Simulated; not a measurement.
# Ni2Bi4, a composed functional: a self-consistent calculation at fixed positions

Program: an electronic-structure code (development build), plane waves with its own PAW datasets. The cell is strained, with displaced atoms. It was generated, and needn't be a real material.

## Input

Lengths are in Å, energies in eV and positions fractional. Keys for the starting density, mixing and convergence are left out.

```yaml
crystal:
  lattice:
    - [0.132405, 4.101754, -0.008417]
    - [6.032865, -1.841076, -0.056926]
    - [1.052468, 0.045698, -5.417293]
  atoms:
    - { symbol: Ni, position: [0.265349, 0.48847, 0.648719], spin: 2.0 }
    - { symbol: Ni, position: [0.796506, 0.526768, 0.381505], spin: -2.0 }
    - { symbol: Bi, position: [0.406468, 0.822941, 0.316757] }
    - { symbol: Bi, position: [0.537838, 0.175842, 0.707958] }
    - { symbol: Bi, position: [0.129442, 0.280236, 0.186408] }
    - { symbol: Bi, position: [0.841411, 0.683817, 0.809694] }
kpoints:
  mp_grid: { grid: [3, 2, 2], shift: [0, 0, 0] }
magnetization:
  spin_polarized: true
scf:
  occupations: { method: fermi_dirac }
hamiltonian:
  pseudopotentials: { kind: paw }
  xc:
    exchange: pbe
    correlation: pbe
    exx: [{ coeff: 0.376, omega: 1.037 }, { coeff: 0.084 }]
basis:
  ecutwfc: 420
```

## Result

The hybrid ran on the mesh above. Its free energy and density were then corrected to a 5×3×4 mesh, by adding the change that a PBE run showed between the two meshes.

- Free energy: -61275.2670 eV per cell, -10212.5445 eV per atom (its zero depends on the PAW datasets)
- Valence electrons: 96
- k-points at the start of the run: 8
- Spin: collinear
- Total spin moment of the cell: about -0.3 μB

Electrons near each atom are the smooth valence density's integral over a sphere (radii in Å: Ni 1.38, Bi 1.40). The spheres may overlap, only waves up to 11 Å⁻¹ are summed, and the values aren't ionic charges. The spin moments are the program's own, from other spheres that don't overlap.

| Atom | Electrons | Spin moment, μB |
|---|---|---|
| Ni 1 | 18.06 | -0.08 |
| Ni 2 | 17.88 | -0.11 |
| Bi 3 | 12.91 | -0.01 |
| Bi 4 | 12.92 | -0.01 |
| Bi 5 | 12.78 | -0.01 |
| Bi 6 | 12.89 | -0.01 |

Long-wave Fourier components of the smooth valence density, as its integral over the cell times exp(-iG·r), in electrons:

| h k l | d, Å | Re | Im |
|---|---|---|---|
| 0 1 0 | 5.966 | -29.4 | 0.81 |
| 0 0 1 | 5.407 | -20.8 | 2.82 |
| 0 1 1 | 4.477 | 17.1 | -7.20 |
| 1 0 0 | 3.952 | -2.86 | -2.63 |
| 1 -1 0 | 3.798 | -3.07 | -2.87 |
| 0 1 -1 | 3.659 | 12.9 | 0.77 |
| 1 0 1 | 3.301 | 8.79 | -6.53 |
| 1 -1 -1 | 3.201 | 5.74 | -2.22 |
| 1 0 -1 | 3.090 | 4.03 | 6.24 |
| 1 -1 1 | 3.023 | 8.81 | 6.15 |
| 0 2 0 | 2.983 | 4.53 | -5.49 |
| 1 1 0 | 2.950 | -20.6 | -1.61 |
| 0 2 1 | 2.866 | -4.31 | 3.96 |
| 1 1 1 | 2.771 | -37.3 | 1.67 |

This state isn't known to be the ground state.
